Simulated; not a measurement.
# N4H8MnCl2, PBE: a self-consistent calculation at fixed positions

Program: an electronic-structure code (development build), plane waves with its own PAW datasets. The cell matches entry 8104211 of the Crystallography Open Database, at 1.010 times its volume per atom.

## Input

Lengths are in Å, energies in eV and positions fractional. Keys for the starting density, mixing and convergence are left out.

```yaml
crystal:
  lattice:
    - [4.554964, 4.0182, 0.0]
    - [4.554964, -4.0182, 0.0]
    - [1.150229, 0.0, -4.147595]
  atoms:
    - { symbol: "N", position: [0.2477, 0.8489, 0.6113] }
    - { symbol: "N", position: [0.1511, 0.7523, 0.3887] }
    - { symbol: "N", position: [0.7523, 0.1511, 0.3887] }
    - { symbol: "N", position: [0.8489, 0.2477, 0.6113] }
    - { symbol: H, position: [0.33, 0.988, 0.48] }
    - { symbol: H, position: [0.012, 0.67, 0.52] }
    - { symbol: H, position: [0.67, 0.012, 0.52] }
    - { symbol: H, position: [0.988, 0.33, 0.48] }
    - { symbol: Mn, position: [0.0, 0.0, 0.0] }
    - { symbol: Cl, position: [0.283, 0.283, 0.0] }
    - { symbol: Cl, position: [0.717, 0.717, 0.0] }
    - { symbol: H, position: [0.367, 0.729, 0.703] }
    - { symbol: H, position: [0.271, 0.633, 0.297] }
    - { symbol: H, position: [0.633, 0.271, 0.297] }
    - { symbol: H, position: [0.729, 0.367, 0.703] }
kpoints:
  mp_grid: { grid: [3, 3, 4], shift: [0.5, 0.5, 0.5] }
magnetization:
  spin_polarized: false
scf:
  occupations: { method: fermi_dirac, width: 0.0128 }
  lower_state_search: "off"
hamiltonian:
  pseudopotentials: { kind: paw }
  xc: pbe
total_charge: 1
basis:
  ecutwfc: 420
```

## Result

- Free energy: -7727.1614 eV per cell, -515.1441 eV per atom (its zero depends on the PAW datasets)
- Energy extrapolated to zero smearing: -7727.1478 eV per cell
- Valence electrons: 56
- k-points at the start of the run: 12
- Spin: not polarised

Electrons near each atom are the smooth valence density's integral over a sphere (radii in Å: N 1.02, H 0.66, Mn 1.40, Cl 1.28). The spheres may overlap, only waves up to 11 Å⁻¹ are summed, and the values aren't ionic charges.

| Atom | Electrons |
|---|---|
| N 1 | 5.36 |
| N 2 | 5.36 |
| N 3 | 5.36 |
| N 4 | 5.36 |
| H 5 | 0.91 |
| H 6 | 0.91 |
| H 7 | 0.91 |
| H 8 | 0.91 |
| Mn 9 | 13.94 |
| Cl 10 | 6.09 |
| Cl 11 | 6.09 |
| H 12 | 0.91 |
| H 13 | 0.91 |
| H 14 | 0.91 |
| H 15 | 0.91 |

Long-wave Fourier components of the smooth valence density, as its integral over the cell times exp(-iG·r), in electrons:

| h k l | d, Å | Re | Im |
|---|---|---|---|
| 0 1 0 | 5.928 | 15.8 | 0.00 |
| 1 0 0 | 5.928 | 15.8 | 0.00 |
| 1 1 0 | 4.389 | 17.5 | 0.00 |
| 0 0 1 | 4.148 | 6.07 | 0.00 |
| 1 -1 0 | 4.018 | 5.33 | 0.00 |
| 0 1 1 | 3.729 | 6.33 | 0.00 |
| 1 0 1 | 3.729 | 6.33 | 0.00 |
| 1 1 1 | 3.521 | 1.10 | 0.00 |
| 0 1 -1 | 3.142 | 5.10 | 0.00 |
| 1 0 -1 | 3.142 | 5.10 | 0.00 |
| 0 2 0 | 2.964 | -5.54 | 0.00 |
| 2 0 0 | 2.964 | -5.54 | 0.00 |
| 1 -1 1 | 2.886 | 25.9 | 0.00 |
| 1 -1 -1 | 2.886 | 25.9 | 0.00 |

This state isn't known to be the ground state.
